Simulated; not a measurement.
# O6Ti2Co2, PBE: a self-consistent calculation at fixed positions

Program: an electronic-structure code (development build), plane waves with its own PAW datasets. The cell is a slab in vacuum. It was generated, and needn't be a real material.

## Input

Lengths are in Å, energies in eV and positions fractional. Keys for the starting density, mixing and convergence are left out.

```yaml
crystal:
  lattice:
    - [5.574472, 0.0, 0.0]
    - [-2.353725, 4.488497, 0.0]
    - [0.0, 0.0, 14.146292]
  atoms:
    - { symbol: O, position: [0.673916, 0.432442, 0.044172] }
    - { symbol: O, position: [0.788884, 0.073917, 0.168917] }
    - { symbol: O, position: [0.883833, 0.518797, 0.285783] }
    - { symbol: O, position: [0.54123, 0.238635, 0.216192] }
    - { symbol: O, position: [0.441888, 0.603372, 0.088727] }
    - { symbol: O, position: [0.600291, 0.787719, 0.279011] }
    - { symbol: Ti, position: [0.524147, 0.051699, 0.082105] }
    - { symbol: Ti, position: [0.700152, 0.626112, 0.174059] }
    - { symbol: Co, position: [0.066408, 0.327757, 0.021313] }
    - { symbol: Co, position: [0.157404, 0.361951, 0.235223] }
kpoints:
  mp_grid: { grid: [4, 4, 1], shift: [0.5, 0.5, 0.0] }
magnetization:
  spin_polarized: false
scf:
  occupations: { method: fermi_dirac }
  lower_state_search: "off"
hamiltonian:
  pseudopotentials: { kind: paw }
  xc: pbe
basis:
  ecutwfc: 420
```

## Result

- Free energy: -18645.4470 eV per cell, -1864.5447 eV per atom (its zero depends on the PAW datasets)
- Energy extrapolated to zero smearing: -18645.1273 eV per cell
- Valence electrons: 94
- k-points at the start of the run: 8
- Spin: not polarised

Electrons near each atom are the smooth valence density's integral over a sphere (radii in Å: O 0.95, Ti 1.40, Co 1.39). The spheres may overlap, only waves up to 11 Å⁻¹ are summed, and the values aren't ionic charges.

| Atom | Electrons |
|---|---|
| O 1 | 5.65 |
| O 2 | 5.61 |
| O 3 | 5.37 |
| O 4 | 5.57 |
| O 5 | 5.68 |
| O 6 | 5.42 |
| Ti 7 | 11.66 |
| Ti 8 | 12.19 |
| Co 9 | 15.99 |
| Co 10 | 15.97 |

Long-wave Fourier components of the smooth valence density, as the integral over the cell of the density times exp(-iG·r), in electrons:

| h k l | d, Å | Re | Im |
|---|---|---|---|
| 0 0 1 | 14.146 | 45.8 | -62.3 |
| 0 0 2 | 7.073 | -12.2 | -35.7 |
| 1 0 0 | 4.937 | -2.46 | 8.53 |
| 0 0 3 | 4.715 | 1.25 | 4.04 |
| 1 0 1 | 4.661 | 5.91 | 7.69 |
| 1 0 -1 | 4.661 | -10.6 | -2.25 |
| 1 -1 0 | 4.529 | 0.94 | 23.1 |
| 0 1 0 | 4.489 | -22.1 | -21.1 |
| 1 -1 1 | 4.313 | 10.4 | 8.52 |
| 1 -1 -1 | 4.313 | -15.2 | 16.6 |
| 0 1 1 | 4.278 | -16.8 | -1.49 |
| 0 1 -1 | 4.278 | 0.67 | -30.4 |
| 1 0 2 | 4.048 | 9.37 | 6.91 |
| 1 0 -2 | 4.048 | -4.76 | -15.9 |

This state isn't known to be the ground state. Spin polarisation was switched off, and a magnetic state may lie much lower.
